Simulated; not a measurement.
# Ca6Pd2, a composed functional: a self-consistent calculation at fixed positions

Program: an electronic-structure code (development build), plane waves with its own PAW datasets. The cell is a known structure type with other elements put in, at an estimated volume. It was generated, and needn't be a real material.

## Input

Lengths are in Å, energies in eV and positions fractional. Keys for the starting density, mixing and convergence are left out.

```yaml
crystal:
  lattice:
    - [5.83753872, 0.0, 0.0]
    - [0.0, 5.83753872, 0.0]
    - [0.0, 0.0, 5.83753872]
  atoms:
    - { symbol: Ca, position: [0.25, 0.0, 0.5] }
    - { symbol: Ca, position: [0.5, 0.75, 0.0] }
    - { symbol: Ca, position: [0.75, 0.0, 0.5] }
    - { symbol: Ca, position: [0.5, 0.25, 0.0] }
    - { symbol: Ca, position: [0.0, 0.5, 0.75] }
    - { symbol: Ca, position: [0.0, 0.5, 0.25] }
    - { symbol: Pd, position: [0.0, 0.0, 0.0] }
    - { symbol: Pd, position: [0.5, 0.5, 0.5] }
kpoints:
  mp_grid: { grid: [3, 3, 3], shift: [0.5, 0.5, 0.5] }
magnetization:
  spin_polarized: false
scf:
  occupations: { method: fermi_dirac }
  lower_state_search: "off"
hamiltonian:
  pseudopotentials: { kind: paw }
  xc: { exchange: { rpbe: 0.62, pbe: 0.38 }, correlation: pbe }
basis:
  ecutwfc: 420
```

## Result

- Free energy: -24872.4337 eV per cell, -3109.0542 eV per atom (its zero depends on the PAW datasets)
- Energy extrapolated to zero smearing: -24872.3067 eV per cell
- Valence electrons: 96
- k-points at the start of the run: 4
- Spin: not polarised

Electrons near each atom are the smooth valence density's integral over a sphere (radii in Å: Ca 1.40, Pd 1.40). The spheres may overlap, only waves up to 11 Å⁻¹ are summed, and the values aren't ionic charges.

| Atom | Electrons |
|---|---|
| Ca 1 | 8.54 |
| Ca 2 | 8.54 |
| Ca 3 | 8.54 |
| Ca 4 | 8.54 |
| Ca 5 | 8.54 |
| Ca 6 | 8.54 |
| Pd 7 | 17.17 |
| Pd 8 | 17.17 |

Long-wave Fourier components of the smooth valence density, as its integral over the cell times exp(-iG·r), in electrons:

| h k l | d, Å | Re | Im |
|---|---|---|---|
| 0 1 1 | 4.128 | 14.6 | 0.00 |
| 0 1 -1 | 4.128 | 14.6 | 0.00 |
| 1 0 1 | 4.128 | 14.6 | 0.00 |
| 1 0 -1 | 4.128 | 14.6 | 0.00 |
| 1 1 0 | 4.128 | 14.6 | 0.00 |
| 1 -1 0 | 4.128 | 14.6 | 0.00 |
| 0 0 2 | 2.919 | 33.5 | 0.00 |
| 0 2 0 | 2.919 | 33.5 | 0.00 |
| 2 0 0 | 2.919 | 33.5 | 0.00 |
| 0 1 2 | 2.611 | 19.8 | 0.00 |
| 0 1 -2 | 2.611 | 19.8 | 0.00 |
| 0 2 1 | 2.611 | -19.8 | 0.00 |
| 0 2 -1 | 2.611 | -19.8 | 0.00 |
| 1 0 2 | 2.611 | -19.8 | 0.00 |

This state isn't known to be the ground state.
